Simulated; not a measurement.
# K4O6Se2, r2SCAN: a self-consistent calculation at fixed positions

Program: an electronic-structure code (development build), plane waves with its own PAW datasets. The cell is a known structure type with other elements put in, at an estimated volume. It was generated, and needn't be a real material. It carries a charge of +1 e.

## Input

Lengths are in Å, energies in eV and positions fractional. Keys for the starting density, mixing and convergence are left out.

```yaml
crystal:
  lattice:
    - [3.044671, 5.273522, 0.0]
    - [-3.044671, 5.273522, 0.0]
    - [0.0, 0.0, 6.85548]
  atoms:
    - { symbol: K, position: [0.0, 0.0, 0.0] }
    - { symbol: O, position: [0.269, 0.1126, 0.2595] }
    - { symbol: O, position: [0.6184, 0.269, 0.2595] }
    - { symbol: O, position: [0.1126, 0.6184, 0.2595] }
    - { symbol: O, position: [0.731, 0.8874, 0.7405] }
    - { symbol: O, position: [0.3816, 0.731, 0.7405] }
    - { symbol: O, position: [0.8874, 0.3816, 0.7405] }
    - { symbol: K, position: [0.3333, 0.3334, 0.6246] }
    - { symbol: K, position: [0.6667, 0.6666, 0.3754] }
    - { symbol: Se, position: [0.3333, 0.3334, 0.14428] }
    - { symbol: Se, position: [0.6667, 0.6666, 0.85572] }
    - { symbol: K, position: [0.0, 0.0, 0.5] }
kpoints:
  mp_grid: { grid: [4, 4, 3], shift: [0.0, 0.0, 0.0] }
magnetization:
  spin_polarized: false
scf:
  occupations: { method: fermi_dirac }
  lower_state_search: "off"
hamiltonian:
  pseudopotentials: { kind: paw }
  xc: r2scan
total_charge: 1
basis:
  ecutwfc: 500
```

## Result

- Free energy: -20544.5411 eV per cell, -1712.0451 eV per atom (its zero depends on the PAW datasets)
- Energy extrapolated to zero smearing: -20544.4086 eV per cell
- Valence electrons: 103
- k-points at the start of the run: 26
- Spin: not polarised

Electrons near each atom are the smooth valence density's integral over a sphere (radii in Å: K 1.40, O 0.95, Se 1.40). The spheres may overlap, only waves up to 11 Å⁻¹ are summed, and the values aren't ionic charges.

| Atom | Electrons |
|---|---|
| K 1 | 7.88 |
| O 2 | 5.65 |
| O 3 | 5.65 |
| O 4 | 5.65 |
| O 5 | 5.65 |
| O 6 | 5.65 |
| O 7 | 5.65 |
| K 8 | 7.83 |
| K 9 | 7.83 |
| Se 10 | 16.16 |
| Se 11 | 16.16 |
| K 12 | 7.88 |

Long-wave Fourier components of the smooth valence density, as the integral over the cell of the density times exp(-iG·r), in electrons:

| h k l | d, Å | Re | Im |
|---|---|---|---|
| 0 0 1 | 6.856 | 4.70 | 0.00 |
| 1 0 0 | 5.274 | -7.39 | 0.00 |
| 0 1 0 | 5.274 | -7.41 | 0.00 |
| 1 1 0 | 5.274 | -7.39 | 0.00 |
| 0 1 1 | 4.180 | -22.4 | 0.00 |
| 0 1 -1 | 4.180 | 16.2 | 0.00 |
| 1 0 1 | 4.180 | -22.4 | 0.00 |
| 1 0 -1 | 4.180 | 16.2 | 0.00 |
| 1 1 1 | 4.180 | 16.2 | 0.00 |
| 1 1 -1 | 4.180 | -22.4 | 0.00 |
| 0 0 2 | 3.428 | -22.9 | 0.00 |
| 1 -1 0 | 3.045 | 32.6 | 0.00 |
| 2 1 0 | 3.045 | 32.6 | 0.00 |
| 1 2 0 | 3.045 | 32.6 | 0.00 |

This state isn't known to be the ground state.
